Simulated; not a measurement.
# Y2P2O8, a composed functional: a self-consistent calculation at fixed positions

Program: an electronic-structure code (development build), plane waves with its own PAW datasets. The cell is disordered. It was generated, and needn't be a real material.

## Input

Lengths are in Å, energies in eV and positions fractional. Keys for the starting density, mixing and convergence are left out.

```yaml
crystal:
  lattice:
    - [5.101702, -0.220497, 0.062189]
    - [0.256793, 5.675114, 0.226005]
    - [0.611272, 0.406052, 5.029847]
  atoms:
    - { symbol: "Y", position: [0.780382, 0.220883, 0.062782] }
    - { symbol: "Y", position: [0.433901, 0.517124, 0.599318] }
    - { symbol: P, position: [0.985693, 0.738006, 0.834106] }
    - { symbol: P, position: [0.292678, 0.058901, 0.885507] }
    - { symbol: O, position: [0.768638, 0.651379, 0.191499] }
    - { symbol: O, position: [0.281582, 0.306844, 0.183924] }
    - { symbol: O, position: [0.465059, 0.842911, 0.169652] }
    - { symbol: O, position: [0.169076, 0.148844, 0.515781] }
    - { symbol: O, position: [0.617589, 0.862398, 0.824168] }
    - { symbol: O, position: [0.729063, 0.899059, 0.475605] }
    - { symbol: O, position: [0.9732, 0.675296, 0.44605] }
    - { symbol: O, position: [0.910817, 0.359887, 0.49843] }
kpoints:
  mp_grid: { grid: [4, 3, 4], shift: [0.5, 0.5, 0.0] }
magnetization:
  spin_polarized: false
scf:
  occupations: { method: fermi_dirac }
  lower_state_search: "off"
hamiltonian:
  pseudopotentials: { kind: paw }
  xc:
    exchange: { pbe: { weight: 1.0, kappa: 1.204, mu: 0.2755 } }
    correlation: lyp
total_charge: 2
basis:
  ecutwfc: 420
```

## Result

- Free energy: -13906.9794 eV per cell, -1158.9150 eV per atom (its zero depends on the PAW datasets)
- Energy extrapolated to zero smearing: -13906.9004 eV per cell
- Valence electrons: 78
- k-points at the start of the run: 24
- Spin: not polarised

Electrons near each atom are the smooth valence density's integral over a sphere (radii in Å: Y 1.40, P 1.39, O 0.95). The spheres may overlap, only waves up to 11 Å⁻¹ are summed, and the values aren't ionic charges.

| Atom | Electrons |
|---|---|
| Y 1 | 8.55 |
| Y 2 | 8.55 |
| P 3 | 4.45 |
| P 4 | 4.56 |
| O 5 | 5.47 |
| O 6 | 5.41 |
| O 7 | 5.43 |
| O 8 | 5.38 |
| O 9 | 5.52 |
| O 10 | 5.41 |
| O 11 | 5.39 |
| O 12 | 5.40 |

Long-wave Fourier components of the smooth valence density, as its integral over the cell times exp(-iG·r), in electrons:

| h k l | d, Å | Re | Im |
|---|---|---|---|
| 0 1 0 | 5.641 | -0.49 | 2.43 |
| 1 0 0 | 5.064 | -1.25 | 8.34 |
| 0 0 1 | 5.001 | -6.84 | -5.56 |
| 0 1 1 | 3.999 | 5.18 | 0.21 |
| 1 0 1 | 3.814 | -4.75 | 0.89 |
| 1 -1 0 | 3.794 | 5.94 | 7.10 |
| 1 1 0 | 3.743 | -13.2 | -4.43 |
| 0 1 -1 | 3.529 | 8.75 | -3.98 |
| 1 0 -1 | 3.348 | -10.3 | 4.64 |
| 1 1 1 | 3.292 | -0.67 | 4.09 |
| 1 -1 1 | 3.041 | -9.81 | 0.59 |
| 1 -1 -1 | 3.004 | -5.24 | -1.69 |
| 0 2 0 | 2.820 | -10.1 | 3.47 |
| 1 1 -1 | 2.768 | 4.24 | -6.66 |

This state isn't known to be the ground state.
